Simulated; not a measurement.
# La2Os4, r2SCAN: a self-consistent calculation at fixed positions

Program: an electronic-structure code (development build), plane waves with its own PAW datasets. The cell is strained, with displaced atoms. It was generated, and needn't be a real material.

## Input

Lengths are in Å, energies in eV and positions fractional. Keys for the starting density, mixing and convergence are left out.

```yaml
crystal:
  lattice:
    - [-0.116349, 3.910672, 3.721912]
    - [3.685676, -0.04146, 3.647024]
    - [3.751111, 3.901219, -0.106895]
  atoms:
    - { symbol: La, position: [0.031514, 0.964085, 0.999384] }
    - { symbol: La, position: [0.288393, 0.208186, 0.263866] }
    - { symbol: Os, position: [0.648368, 0.619377, 0.621413] }
    - { symbol: Os, position: [0.159681, 0.611186, 0.631648] }
    - { symbol: Os, position: [0.613361, 0.615137, 0.127036] }
    - { symbol: Os, position: [0.586954, 0.168785, 0.618318] }
kpoints:
  mp_grid: { grid: [4, 4, 4], shift: [0.0, 0.0, 0.5] }
magnetization:
  spin_polarized: false
scf:
  occupations: { method: gaussian, width: 0.1903 }
  lower_state_search: "off"
hamiltonian:
  pseudopotentials: { kind: paw }
  xc: r2scan
basis:
  ecutwfc: 500
```

## Result

- Free energy: -58119.1418 eV per cell, -9686.5236 eV per atom (its zero depends on the PAW datasets)
- Energy extrapolated to zero smearing: -58119.0814 eV per cell
- Valence electrons: 86
- k-points at the start of the run: 32
- Spin: not polarised

Electrons near each atom are the smooth valence density's integral over a sphere (radii in Å: La 1.40, Os 1.40). The spheres may overlap, only waves up to 11 Å⁻¹ are summed, and the values aren't ionic charges.

| Atom | Electrons |
|---|---|
| La 1 | 8.47 |
| La 2 | 8.51 |
| Os 3 | 15.09 |
| Os 4 | 15.18 |
| Os 5 | 15.09 |
| Os 6 | 15.23 |

Long-wave Fourier components of the smooth valence density, as its integral over the cell times exp(-iG·r), in electrons:

| h k l | d, Å | Re | Im |
|---|---|---|---|
| 1 0 0 | 4.480 | -15.5 | 5.98 |
| 0 0 1 | 4.466 | -11.5 | 10.3 |
| 0 1 0 | 4.357 | -13.2 | 8.65 |
| 1 1 1 | 4.296 | -9.53 | -10.5 |
| 1 0 1 | 3.926 | 4.20 | 0.94 |
| 0 1 1 | 3.773 | 3.10 | 0.02 |
| 1 1 0 | 3.735 | 2.10 | 0.08 |
| 1 -1 0 | 2.739 | 7.18 | -6.01 |
| 1 0 -1 | 2.721 | 6.26 | -0.17 |
| 0 1 -1 | 2.718 | 6.57 | 5.02 |
| 1 1 2 | 2.702 | 6.21 | -2.06 |
| 2 1 1 | 2.694 | 6.63 | 7.02 |
| 1 2 1 | 2.592 | 5.80 | 4.64 |
| 2 0 1 | 2.362 | 13.5 | 7.61 |

This state isn't known to be the ground state.
